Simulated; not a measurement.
# InAg2Tb, RPBE: a self-consistent calculation at fixed positions

Program: an electronic-structure code (development build), plane waves with its own PAW datasets. The cell is strained, with displaced atoms. It was generated, and needn't be a real material.

## Input

Lengths are in Å, energies in eV and positions fractional. Keys for the starting density, mixing and convergence are left out.

```yaml
crystal:
  lattice:
    - [-0.045122, 3.444658, 3.646923]
    - [3.410446, 0.02791, 3.57389]
    - [3.275181, 3.236362, 0.163174]
  atoms:
    - { symbol: In, position: [0.011317, 0.999705, 0.982476] }
    - { symbol: Ag, position: [0.248557, 0.251854, 0.23865] }
    - { symbol: Ag, position: [0.746332, 0.766559, 0.740841] }
    - { symbol: Tb, position: [0.500359, 0.494251, 0.500901] }
kpoints:
  mp_grid: { grid: [5, 5, 5], shift: [0.5, 0.0, 0.5] }
magnetization:
  spin_polarized: false
scf:
  occupations: { method: fermi_dirac }
  lower_state_search: "off"
hamiltonian:
  pseudopotentials: { kind: paw }
  xc: rpbe
basis:
  ecutwfc: 420
```

## Result

- Free energy: -30753.7342 eV per cell, -7688.4336 eV per atom (its zero depends on the PAW datasets)
- Energy extrapolated to zero smearing: -30753.3079 eV per cell
- Valence electrons: 70
- k-points at the start of the run: 63
- Spin: not polarised

Electrons near each atom are the smooth valence density's integral over a sphere (radii in Å: In 1.40, Ag 1.40, Tb 1.40). The spheres may overlap, only waves up to 11 Å⁻¹ are summed, and the values aren't ionic charges.

| Atom | Electrons |
|---|---|
| In 1 | 11.57 |
| Ag 2 | 18.22 |
| Ag 3 | 18.21 |
| Tb 4 | 17.00 |

Long-wave Fourier components of the smooth valence density, as its integral over the cell times exp(-iG·r), in electrons:

| h k l | d, Å | Re | Im |
|---|---|---|---|
| 1 0 0 | 4.056 | -4.92 | -0.64 |
| 1 1 1 | 3.975 | -6.02 | -0.04 |
| 0 1 0 | 3.943 | -3.25 | -0.57 |
| 0 0 1 | 3.734 | -4.36 | 1.08 |
| 1 1 0 | 3.521 | -6.36 | 1.02 |
| 0 1 1 | 3.361 | -6.35 | 1.14 |
| 1 0 1 | 3.317 | -6.23 | -1.96 |
| 2 1 1 | 2.503 | 37.8 | 0.91 |
| 1 2 1 | 2.467 | 37.2 | 0.14 |
| 1 -1 0 | 2.429 | 36.6 | 0.74 |
| 1 0 -1 | 2.397 | 36.1 | -2.04 |
| 0 1 -1 | 2.334 | 35.0 | -2.69 |
| 1 1 2 | 2.298 | 34.4 | 2.78 |
| 2 2 1 | 2.151 | -1.71 | -0.71 |

This state isn't known to be the ground state.
